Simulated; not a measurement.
# O3H2, a composed functional: a self-consistent calculation at fixed positions

Program: an electronic-structure code (development build), plane waves with its own PAW datasets. The system is an isolated atom, molecule or cluster in a periodic box.

## Input

Lengths are in Å, energies in eV and positions fractional. Keys for the starting density, mixing and convergence are left out.

```yaml
crystal:
  lattice:
    - [11.834658, 0.0, 0.0]
    - [0.0, 10.618216, 0.0]
    - [0.0, 0.0, 10.696798]
  atoms:
    - { symbol: O, position: [0.540931181, 0.475218551, 0.432843988] }
    - { symbol: O, position: [0.58536512, 0.468181189, 0.552957159] }
    - { symbol: O, position: [0.436087196, 0.434861306, 0.435395925] }
    - { symbol: H, position: [0.609836513, 0.565138694, 0.568333293] }
    - { symbol: H, position: [0.390163487, 0.517984494, 0.431666707] }
kpoints:
  mp_grid: { grid: [1, 1, 1], shift: [0.0, 0.0, 0.0] }
magnetization:
  spin_polarized: false
scf:
  occupations: { method: fermi_dirac }
  lower_state_search: "off"
hamiltonian:
  pseudopotentials: { kind: paw }
  xc: { exchange: { pbe: 0.59, b88: 0.41 }, correlation: pbesol }
basis:
  ecutwfc: 420
```

## Result

- Free energy: -1732.6473 eV per cell, -346.5295 eV per atom (its zero depends on the PAW datasets)
- Energy extrapolated to zero smearing: -1732.6473 eV per cell
- Valence electrons: 20
- k-points at the start of the run: 1
- Spin: not polarised

Electrons near each atom are the smooth valence density's integral over a sphere (radii in Å: O 0.95, H 0.66). The spheres may overlap, only waves up to 11 Å⁻¹ are summed, and the values aren't ionic charges.

| Atom | Electrons |
|---|---|
| O 1 | 6.03 |
| O 2 | 5.81 |
| O 3 | 5.99 |
| H 4 | 0.81 |
| H 5 | 0.90 |

Long-wave Fourier components of the smooth valence density, as its integral over the cell times exp(-iG·r), in electrons:

| h k l | d, Å | Re | Im |
|---|---|---|---|
| 1 0 0 | 11.835 | -17.6 | 2.25 |
| 0 0 1 | 10.697 | -17.9 | -2.80 |
| 0 1 0 | 10.618 | -18.6 | -4.19 |
| 1 0 1 | 7.936 | 14.1 | 0.67 |
| 1 0 -1 | 7.936 | 17.4 | -4.81 |
| 1 1 0 | 7.903 | 16.2 | 1.50 |
| 1 -1 0 | 7.903 | 16.7 | -6.03 |
| 0 1 1 | 7.536 | 15.7 | 6.31 |
| 0 1 -1 | 7.536 | 17.7 | 1.20 |
| 1 1 1 | 6.357 | -12.1 | -3.41 |
| 1 1 -1 | 6.357 | -16.9 | 0.84 |
| 1 -1 1 | 6.357 | -14.3 | 2.57 |
| 1 -1 -1 | 6.357 | -15.5 | 8.36 |
| 2 0 0 | 5.917 | 11.6 | -3.59 |

This state isn't known to be the ground state.
